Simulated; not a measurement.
# CrS2Li, a composed functional +U: a self-consistent calculation at fixed positions

Program: an electronic-structure code (development build), plane waves with its own PAW datasets. The cell matches entry 4344371 of the Crystallography Open Database, at 1.046 times its volume per atom.

## Input

Lengths are in Å, energies in eV and positions fractional. Keys for the starting density, mixing and convergence are left out.

```yaml
crystal:
  lattice:
    - [1.753886, 3.037816, 0.0]
    - [-1.753886, 3.037816, 0.0]
    - [0.0, 0.0, 6.110181]
  atoms:
    - { symbol: Cr, position: [0.0, 0.0, 0.0] }
    - { symbol: S, position: [0.3333, 0.3334, 0.2247] }
    - { symbol: S, position: [0.6667, 0.6666, 0.7753] }
    - { symbol: Li, position: [0.0, 0.0, 0.5] }
kpoints:
  mp_grid: { grid: [6, 6, 3], shift: [0.0, 0.0, 0.5] }
magnetization:
  spin_polarized: false
scf:
  occupations: { method: fermi_dirac, width: 0.0348 }
  lower_state_search: "off"
hamiltonian:
  pseudopotentials: { kind: paw }
  xc: { exchange: r2scan, correlation: pbe }
  hubbard:
    projectors: all-electron-ortho-atomic
    sites: [{ species: Cr, l: d, u: 4.75, j: 0.95 }]
basis:
  ecutwfc: 500
```

## Result

- Free energy: -5398.9439 eV per cell, -1349.7360 eV per atom (its zero depends on the PAW datasets)
- Energy extrapolated to zero smearing: -5398.9292 eV per cell
- Valence electrons: 29
- k-points at the start of the run: 34
- Spin: not polarised

Electrons near each atom are the smooth valence density's integral over a sphere (radii in Å: Cr 1.40, S 1.32, Li 1.40). The spheres may overlap, only waves up to 11 Å⁻¹ are summed, and the values aren't ionic charges.

| Atom | Electrons |
|---|---|
| Cr 1 | 13.23 |
| S 2 | 5.45 |
| S 3 | 5.45 |
| Li 4 | 2.67 |

Eigenvalues of the Hubbard occupation matrices (for one spin):

- Cr 1 3d: 0.10 0.26 0.26 0.86 0.86

Long-wave Fourier components of the smooth valence density, as its integral over the cell times exp(-iG·r), in electrons:

| h k l | d, Å | Re | Im |
|---|---|---|---|
| 0 0 1 | 6.110 | 11.5 | 0.00 |
| 0 0 2 | 3.055 | 6.03 | 0.00 |
| 0 1 0 | 3.038 | 8.46 | 0.00 |
| 1 0 0 | 3.038 | 8.46 | 0.00 |
| 1 1 0 | 3.038 | 8.46 | 0.00 |
| 0 1 1 | 2.720 | 2.86 | 0.00 |
| 0 1 -1 | 2.720 | 10.3 | 0.00 |
| 1 0 1 | 2.720 | 2.85 | 0.00 |
| 1 0 -1 | 2.720 | 10.3 | 0.00 |
| 1 1 1 | 2.720 | 10.3 | 0.00 |
| 1 1 -1 | 2.720 | 2.85 | 0.00 |
| 0 1 2 | 2.154 | 9.13 | 0.00 |
| 0 1 -2 | 2.154 | 10.3 | 0.00 |
| 1 0 2 | 2.154 | 9.13 | 0.00 |

A later search on this cell and these settings reached a state 48 meV per atom lower, so the state above isn't the ground state.
